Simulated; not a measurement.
# Sn4Cu4Gd3, PBE: a self-consistent calculation at fixed positions

Program: an electronic-structure code (development build), plane waves with its own PAW datasets. The cell is strained, with displaced atoms. It was generated, and needn't be a real material.

## Input

Lengths are in Å, energies in eV and positions fractional. Keys for the starting density, mixing and convergence are left out.

```yaml
crystal:
  lattice:
    - [-0.010968, -0.011915, 4.437808]
    - [-0.00791, -6.867804, 0.018498]
    - [7.280304, 3.44825, -2.246216]
  atoms:
    - { symbol: Sn, position: [0.492198, 0.783777, 0.999425] }
    - { symbol: Sn, position: [0.511378, 0.191423, 0.991518] }
    - { symbol: Cu, position: [0.338539, 0.138324, 0.656091] }
    - { symbol: Cu, position: [0.664116, 0.873923, 0.354876] }
    - { symbol: Cu, position: [0.295866, 0.505742, 0.644632] }
    - { symbol: Cu, position: [0.704327, 0.493862, 0.349152] }
    - { symbol: Gd, position: [0.962584, 0.486112, 0.988847] }
    - { symbol: Gd, position: [0.100816, 0.13279, 0.25054] }
    - { symbol: Gd, position: [0.88755, 0.872063, 0.734375] }
    - { symbol: Sn, position: [0.220076, 0.719121, 0.432373] }
    - { symbol: Sn, position: [0.786912, 0.275676, 0.574116] }
kpoints:
  mp_grid: { grid: [4, 3, 3], shift: [0.0, 0.0, 0.5] }
magnetization:
  spin_polarized: false
scf:
  occupations: { method: fermi_dirac }
  lower_state_search: "off"
hamiltonian:
  pseudopotentials: { kind: paw }
  xc: pbe
basis:
  ecutwfc: 420
```

## Result

- Free energy: -78577.7361 eV per cell, -7143.4306 eV per atom (its zero depends on the PAW datasets)
- Energy extrapolated to zero smearing: -78576.4343 eV per cell
- Valence electrons: 186
- k-points at the start of the run: 19
- Spin: not polarised

Electrons near each atom are the smooth valence density's integral over a sphere (radii in Å: Sn 1.40, Cu 1.40, Gd 1.40). The spheres may overlap, only waves up to 11 Å⁻¹ are summed, and the values aren't ionic charges.

| Atom | Electrons |
|---|---|
| Sn 1 | 12.49 |
| Sn 2 | 12.54 |
| Cu 3 | 18.71 |
| Cu 4 | 18.66 |
| Cu 5 | 18.62 |
| Cu 6 | 18.59 |
| Gd 7 | 15.95 |
| Gd 8 | 15.88 |
| Gd 9 | 15.90 |
| Sn 10 | 12.51 |
| Sn 11 | 12.54 |

Long-wave Fourier components of the smooth valence density, as the integral over the cell of the density times exp(-iG·r), in electrons:

| h k l | d, Å | Re | Im |
|---|---|---|---|
| 0 0 1 | 7.271 | -25.8 | 2.54 |
| 0 1 -1 | 6.215 | -6.99 | -1.81 |
| 0 1 0 | 6.205 | -3.18 | -2.17 |
| 1 0 -1 | 4.250 | -19.8 | 2.91 |
| 1 0 0 | 4.239 | -9.11 | 4.20 |
| 0 1 -2 | 3.964 | 9.49 | 3.85 |
| 0 1 1 | 3.956 | 10.6 | -2.14 |
| 1 1 -1 | 3.736 | 20.7 | -4.69 |
| 1 -1 0 | 3.718 | 2.99 | 1.02 |
| 0 0 2 | 3.635 | 0.06 | 0.34 |
| 0 2 -1 | 3.434 | -5.85 | -0.29 |
| 1 1 -2 | 3.331 | -18.4 | 0.26 |
| 1 1 0 | 3.316 | -16.6 | -2.54 |
| 1 -1 -1 | 3.314 | -15.6 | -2.71 |

This state isn't known to be the ground state. Spin polarisation was switched off, and a magnetic state may lie much lower.
